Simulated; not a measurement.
# Li2S2H2, PBE: a self-consistent calculation at fixed positions

Program: an electronic-structure code (development build), plane waves with its own PAW datasets. The cell is strained, with displaced atoms. It was generated, and needn't be a real material.

## Input

Lengths are in Å, energies in eV and positions fractional. Keys for the starting density, mixing and convergence are left out.

```yaml
crystal:
  lattice:
    - [-6.115848, -0.037264, 0.095903]
    - [-0.059953, -2.793216, 2.657483]
    - [-0.025948, 2.780841, 2.644876]
  atoms:
    - { symbol: Li, position: [0.484623, 0.47571, 0.484299] }
    - { symbol: Li, position: [0.980749, 0.496446, 0.499015] }
    - { symbol: S, position: [0.258914, 0.469092, 0.049342] }
    - { symbol: S, position: [0.768383, 0.970918, 0.483944] }
    - { symbol: H, position: [0.764945, 0.971365, 0.112103] }
    - { symbol: H, position: [0.227091, 0.152121, 0.968763] }
kpoints:
  mp_grid: { grid: [3, 5, 5], shift: [0.0, 0.0, 0.5] }
magnetization:
  spin_polarized: false
scf:
  occupations: { method: fermi_dirac }
  lower_state_search: "off"
hamiltonian:
  pseudopotentials: { kind: paw }
  xc: pbe
basis:
  ecutwfc: 420
```

## Result

- Free energy: -2249.4434 eV per cell, -374.9072 eV per atom (its zero depends on the PAW datasets)
- Energy extrapolated to zero smearing: -2249.4434 eV per cell
- Valence electrons: 20
- k-points at the start of the run: 38
- Spin: not polarised

Electrons near each atom are the smooth valence density's integral over a sphere (radii in Å: Li 1.40, S 1.32, H 0.66). The spheres may overlap, only waves up to 11 Å⁻¹ are summed, and the values aren't ionic charges.

| Atom | Electrons |
|---|---|
| Li 1 | 2.91 |
| Li 2 | 2.98 |
| S 3 | 5.65 |
| S 4 | 5.49 |
| H 5 | 0.68 |
| H 6 | 0.83 |

Long-wave Fourier components of the smooth valence density, as its integral over the cell times exp(-iG·r), in electrons:

| h k l | d, Å | Re | Im |
|---|---|---|---|
| 1 0 0 | 6.113 | 0.50 | 0.01 |
| 0 1 0 | 3.849 | -3.19 | -0.91 |
| 0 0 1 | 3.833 | -3.20 | -2.11 |
| 1 1 0 | 3.304 | -1.25 | 6.66 |
| 1 0 1 | 3.269 | -0.49 | -6.06 |
| 1 0 -1 | 3.226 | -0.35 | -6.23 |
| 1 -1 0 | 3.212 | 2.41 | 5.74 |
| 2 0 0 | 3.057 | -2.80 | 1.66 |
| 0 1 -1 | 2.787 | -0.22 | -1.31 |
| 0 1 1 | 2.650 | 0.11 | -0.58 |
| 1 1 -1 | 2.547 | -1.80 | -0.19 |
| 1 -1 1 | 2.524 | 1.61 | -0.09 |
| 1 1 1 | 2.460 | 0.70 | -0.26 |
| 2 1 0 | 2.431 | -3.86 | -0.41 |

This state isn't known to be the ground state.
